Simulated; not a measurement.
# Ta2Rb4S8Cu2, PBE +U: a self-consistent calculation at fixed positions

Program: an electronic-structure code (development build), plane waves with its own PAW datasets. The cell is a slab in vacuum. It was generated, and needn't be a real material.

## Input

Lengths are in Å, energies in eV and positions fractional. Keys for the starting density, mixing and convergence are left out.

```yaml
crystal:
  lattice:
    - [12.031606, 0.0, 0.0]
    - [-1.348992, -5.450178, 0.0]
    - [0.0, 0.0, 22.9481604]
  atoms:
    - { symbol: Ta, position: [0.239927, 0.213577, 0.58069403], spin: 0.0 }
    - { symbol: Ta, position: [0.756223, 0.267003, 0.436135], spin: 0.0 }
    - { symbol: Rb, position: [0.910893, 0.060311, 0.57086477], spin: 0.0 }
    - { symbol: Rb, position: [0.621823, 0.436659, 0.5841481], spin: 0.0 }
    - { symbol: Rb, position: [0.104943, 0.448464, 0.42267093], spin: 0.0 }
    - { symbol: Rb, position: [0.401954, 0.078958, 0.42230695], spin: 0.0 }
    - { symbol: S, position: [0.374625, 0.099689, 0.62959994], spin: 0.0 }
    - { symbol: S, position: [0.369491, 0.516027, 0.5173313], spin: 0.0 }
    - { symbol: S, position: [0.142362, 0.944381, 0.51040298], spin: 0.0 }
    - { symbol: S, position: [0.131296, 0.401651, 0.62426374], spin: 0.0 }
    - { symbol: S, position: [0.638362, 0.426509, 0.37271679], spin: 0.0 }
    - { symbol: S, position: [0.633818, 0.966316, 0.48571676], spin: 0.0 }
    - { symbol: S, position: [0.870483, 0.579983, 0.49880423], spin: 0.0 }
    - { symbol: S, position: [0.84556, 0.061501, 0.37040006], spin: 0.0 }
    - { symbol: Cu, position: [0.25469, 0.736309, 0.56547141], spin: 1.0 }
    - { symbol: Cu, position: [0.757292, 0.721845, 0.43093498], spin: 1.0 }
kpoints:
  mp_grid: { grid: [2, 4, 1], shift: [0.5, 0.5, 0.0] }
magnetization:
  spin_polarized: true
scf:
  occupations: { method: cold, width: 0.2559 }
hamiltonian:
  pseudopotentials: { kind: paw }
  xc: pbe
  hubbard:
    projectors: all-electron-ortho-atomic
    sites: [{ species: Cu, l: d, u_eff: 5.48 }]
efield:
  axis: 3
  dipole_correction: true
basis:
  ecutwfc: 420
```

## Result

- Free energy: -53413.7890 eV per cell, -3338.3618 eV per atom (its zero depends on the PAW datasets)
- Energy extrapolated to zero smearing: -53413.7890 eV per cell
- Valence electrons: 148
- k-points at the start of the run: 4
- Spin: collinear, with every site's spin moment under 0.01 μB

Electrons near each atom are the smooth valence density's integral over a sphere (radii in Å: Ta 1.40, Rb 1.40, S 1.32, Cu 1.40). The spheres may overlap, only waves up to 11 Å⁻¹ are summed, and the values aren't ionic charges.

| Atom | Electrons |
|---|---|
| Ta 1 | 11.64 |
| Ta 2 | 11.41 |
| Rb 3 | 7.48 |
| Rb 4 | 7.44 |
| Rb 5 | 7.43 |
| Rb 6 | 7.44 |
| S 7 | 5.44 |
| S 8 | 5.31 |
| S 9 | 5.42 |
| S 10 | 5.58 |
| S 11 | 5.34 |
| S 12 | 5.41 |
| S 13 | 5.38 |
| S 14 | 5.35 |
| Cu 15 | 18.58 |
| Cu 16 | 18.73 |

Long-wave Fourier components of the smooth valence density, as its integral over the cell times exp(-iG·r), in electrons:

| h k l | d, Å | Re | Im |
|---|---|---|---|
| 0 0 1 | 22.948 | -129 | 1.20 |
| 1 0 0 | 11.679 | 1.52 | 0.91 |
| 0 0 2 | 11.474 | 80.4 | -1.88 |
| 1 0 1 | 10.409 | 28.8 | -0.97 |
| 1 0 -1 | 10.409 | -32.4 | -0.85 |
| 1 0 2 | 8.185 | -46.8 | 0.75 |
| 1 0 -2 | 8.185 | 51.3 | 1.20 |
| 0 0 3 | 7.649 | -24.3 | 1.73 |
| 1 0 3 | 6.399 | 48.5 | -0.38 |
| 1 0 -3 | 6.399 | -53.3 | -2.06 |
| 2 0 0 | 5.840 | -53.5 | 1.27 |
| 0 0 4 | 5.737 | -19.5 | -0.84 |
| 2 0 1 | 5.659 | 48.8 | -0.88 |
| 2 0 -1 | 5.659 | 46.8 | -1.86 |

This state isn't known to be the ground state.
